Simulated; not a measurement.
# H, a composed functional: a self-consistent calculation at fixed positions

Program: an electronic-structure code (development build), plane waves with its own PAW datasets. The cell is a known structure type with other elements put in, at an estimated volume. It was generated, and needn't be a real material.

## Input

Lengths are in Å, energies in eV and positions fractional. Keys for the starting density, mixing and convergence are left out.

```yaml
crystal:
  lattice:
    - [-1.152848, 1.152848, 1.152848]
    - [1.152848, -1.152848, 1.152848]
    - [1.152848, 1.152848, -1.152848]
  atoms:
    - { symbol: H, position: [0.0, 0.0, 0.0] }
kpoints:
  mp_grid: { grid: [7, 7, 7], shift: [0, 0, 0] }
magnetization:
  spin_polarized: false
scf:
  occupations: { method: fermi_dirac }
hamiltonian:
  pseudopotentials: { kind: paw }
  xc:
    exchange: pbe
    correlation: pbe
    exx: [{ coeff: 0.354, omega: 0.467 }, { coeff: 0.103 }]
basis:
  ecutwfc: 420
```

## Result

The hybrid ran on the mesh above. Its free energy and density were then corrected to a 11×11×11 mesh, by adding the change that a PBE run showed between the two meshes.

- Free energy: -14.0784 eV per cell, -14.0784 eV per atom (its zero depends on the PAW datasets)
- Valence electrons: 1
- k-points at the start of the run: 20
- Spin: not polarised

Electrons near each atom are the smooth valence density's integral over a sphere (radii in Å: H 0.66). The spheres may overlap, only waves up to 11 Å⁻¹ are summed, and the values aren't ionic charges.

| Atom | Electrons |
|---|---|
| H 1 | 0.40 |

Long-wave Fourier components of the smooth valence density, as its integral over the cell times exp(-iG·r), in electrons:

| h k l | d, Å | Re | Im |
|---|---|---|---|
| 0 0 1 | 1.630 | 0.17 | 0.00 |
| 0 1 0 | 1.630 | 0.17 | 0.00 |
| 0 1 -1 | 1.630 | 0.17 | 0.00 |
| 1 0 0 | 1.630 | 0.17 | 0.00 |
| 1 0 -1 | 1.630 | 0.17 | 0.00 |
| 1 -1 0 | 1.630 | 0.17 | 0.00 |
| 1 1 -1 | 1.153 | 0.07 | 0.00 |
| 1 -1 1 | 1.153 | 0.07 | 0.00 |
| 1 -1 -1 | 1.153 | 0.07 | 0.00 |
| 0 2 -1 | 0.941 | 0.04 | 0.00 |
| 1 1 0 | 0.941 | 0.04 | 0.00 |
| 1 1 -2 | 0.941 | 0.04 | 0.00 |
| 2 0 -1 | 0.941 | 0.04 | 0.00 |
| 0 1 1 | 0.941 | 0.04 | 0.00 |

This state isn't known to be the ground state.
